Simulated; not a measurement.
# CeTl, r2SCAN: a self-consistent calculation at fixed positions

Program: an electronic-structure code (development build), plane waves with its own PAW datasets. The cell is a known structure type with other elements put in, at an estimated volume. It was generated, and needn't be a real material.

## Input

Lengths are in Å, energies in eV and positions fractional. Keys for the starting density, mixing and convergence are left out.

```yaml
crystal:
  lattice:
    - [4.034936, 0.0, 0.0]
    - [0.0, 4.034936, 0.0]
    - [0.0, 0.0, 4.034936]
  atoms:
    - { symbol: Ce, position: [0.0, 0.0, 0.0] }
    - { symbol: Tl, position: [0.5, 0.5, 0.5] }
kpoints:
  mp_grid: { grid: [5, 5, 5], shift: [0.5, 0.5, 0.5] }
magnetization:
  spin_polarized: false
scf:
  occupations: { method: fermi_dirac, width: 0.0237 }
  lower_state_search: "off"
hamiltonian:
  pseudopotentials: { kind: paw }
  xc: r2scan
basis:
  ecutwfc: 500
```

## Result

- Free energy: -18048.5495 eV per cell, -9024.2748 eV per atom (its zero depends on the PAW datasets)
- Energy extrapolated to zero smearing: -18048.5370 eV per cell
- Valence electrons: 25
- k-points at the start of the run: 10
- Spin: not polarised

Electrons near each atom are the smooth valence density's integral over a sphere (radii in Å: Ce 1.40, Tl 1.40). The spheres may overlap, only waves up to 11 Å⁻¹ are summed, and the values aren't ionic charges.

| Atom | Electrons |
|---|---|
| Ce 1 | 9.21 |
| Tl 2 | 11.35 |

Long-wave Fourier components of the smooth valence density, as its integral over the cell times exp(-iG·r), in electrons:

| h k l | d, Å | Re | Im |
|---|---|---|---|
| 0 0 1 | 4.035 | -2.35 | 0.00 |
| 0 1 0 | 4.035 | -2.35 | 0.00 |
| 1 0 0 | 4.035 | -2.35 | 0.00 |
| 0 1 1 | 2.853 | 10.6 | 0.00 |
| 0 1 -1 | 2.853 | 10.6 | 0.00 |
| 1 0 1 | 2.853 | 10.6 | 0.00 |
| 1 0 -1 | 2.853 | 10.6 | 0.00 |
| 1 1 0 | 2.853 | 10.6 | 0.00 |
| 1 -1 0 | 2.853 | 10.6 | 0.00 |
| 1 1 1 | 2.330 | -2.15 | 0.00 |
| 1 1 -1 | 2.330 | -2.15 | 0.00 |
| 1 -1 1 | 2.330 | -2.15 | 0.00 |
| 1 -1 -1 | 2.330 | -2.15 | 0.00 |
| 0 0 2 | 2.018 | 5.47 | 0.00 |

This state isn't known to be the ground state.
